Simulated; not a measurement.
# O6Ba2MoMn, a composed functional: a self-consistent calculation at fixed positions

Program: an electronic-structure code (development build), plane waves with its own PAW datasets. The cell is strained, with displaced atoms. It was generated, and needn't be a real material.

## Input

Lengths are in Å, energies in eV and positions fractional. Keys for the starting density, mixing and convergence are left out.

```yaml
crystal:
  lattice:
    - [-0.07693, 4.164999, 4.145291]
    - [3.977039, 0.045911, 4.02245]
    - [4.025138, 4.090257, -0.002188]
  atoms:
    - { symbol: O, position: [0.747874, 0.250885, 0.274914] }
    - { symbol: O, position: [0.246978, 0.751238, 0.262342] }
    - { symbol: O, position: [0.264243, 0.744046, 0.724056] }
    - { symbol: O, position: [0.758805, 0.269448, 0.715433] }
    - { symbol: O, position: [0.262881, 0.251215, 0.74266] }
    - { symbol: O, position: [0.729978, 0.730344, 0.268463] }
    - { symbol: Ba, position: [0.235703, 0.242779, 0.255987] }
    - { symbol: Ba, position: [0.755901, 0.752914, 0.758594] }
    - { symbol: Mo, position: [0.507596, 0.487614, 0.501897] }
    - { symbol: Mn, position: [0.016196, 0.991448, 0.990559] }
kpoints:
  mp_grid: { grid: [4, 4, 4], shift: [0.0, 0.0, 0.0] }
magnetization:
  spin_polarized: false
scf:
  occupations: { method: fermi_dirac }
  lower_state_search: "off"
hamiltonian:
  pseudopotentials: { kind: paw }
  xc: { exchange: r2scan, correlation: pbesol }
basis:
  ecutwfc: 500
```

## Result

- Free energy: -24260.4448 eV per cell, -2426.0445 eV per atom (its zero depends on the PAW datasets)
- Energy extrapolated to zero smearing: -24260.3466 eV per cell
- Valence electrons: 85
- k-points at the start of the run: 36
- Spin: not polarised

Electrons near each atom are the smooth valence density's integral over a sphere (radii in Å: O 0.95, Ba 1.40, Mo 1.40, Mn 1.40). The spheres may overlap, only waves up to 11 Å⁻¹ are summed, and the values aren't ionic charges.

| Atom | Electrons |
|---|---|
| O 1 | 5.77 |
| O 2 | 5.72 |
| O 3 | 5.76 |
| O 4 | 5.76 |
| O 5 | 5.74 |
| O 6 | 5.76 |
| Ba 7 | 7.40 |
| Ba 8 | 7.39 |
| Mo 9 | 13.59 |
| Mn 10 | 14.40 |

Long-wave Fourier components of the smooth valence density, as its integral over the cell times exp(-iG·r), in electrons:

| h k l | d, Å | Re | Im |
|---|---|---|---|
| 1 0 0 | 4.812 | 1.58 | -0.82 |
| 0 0 1 | 4.697 | -1.97 | 0.75 |
| 1 1 1 | 4.692 | -2.04 | -0.06 |
| 0 1 0 | 4.623 | 1.03 | -0.08 |
| 1 0 1 | 4.103 | 21.3 | -1.91 |
| 1 1 0 | 4.082 | 21.4 | -2.65 |
| 0 1 1 | 4.038 | 21.3 | 2.41 |
| 2 1 1 | 2.937 | 15.1 | -1.86 |
| 1 0 -1 | 2.916 | 15.0 | -2.36 |
| 1 -1 0 | 2.887 | 14.6 | -2.65 |
| 1 1 2 | 2.869 | 15.1 | 0.17 |
| 0 1 -1 | 2.853 | 14.7 | 1.41 |
| 1 2 1 | 2.828 | 14.4 | -0.18 |
| 2 1 0 | 2.503 | 4.80 | -1.15 |

This state isn't known to be the ground state.
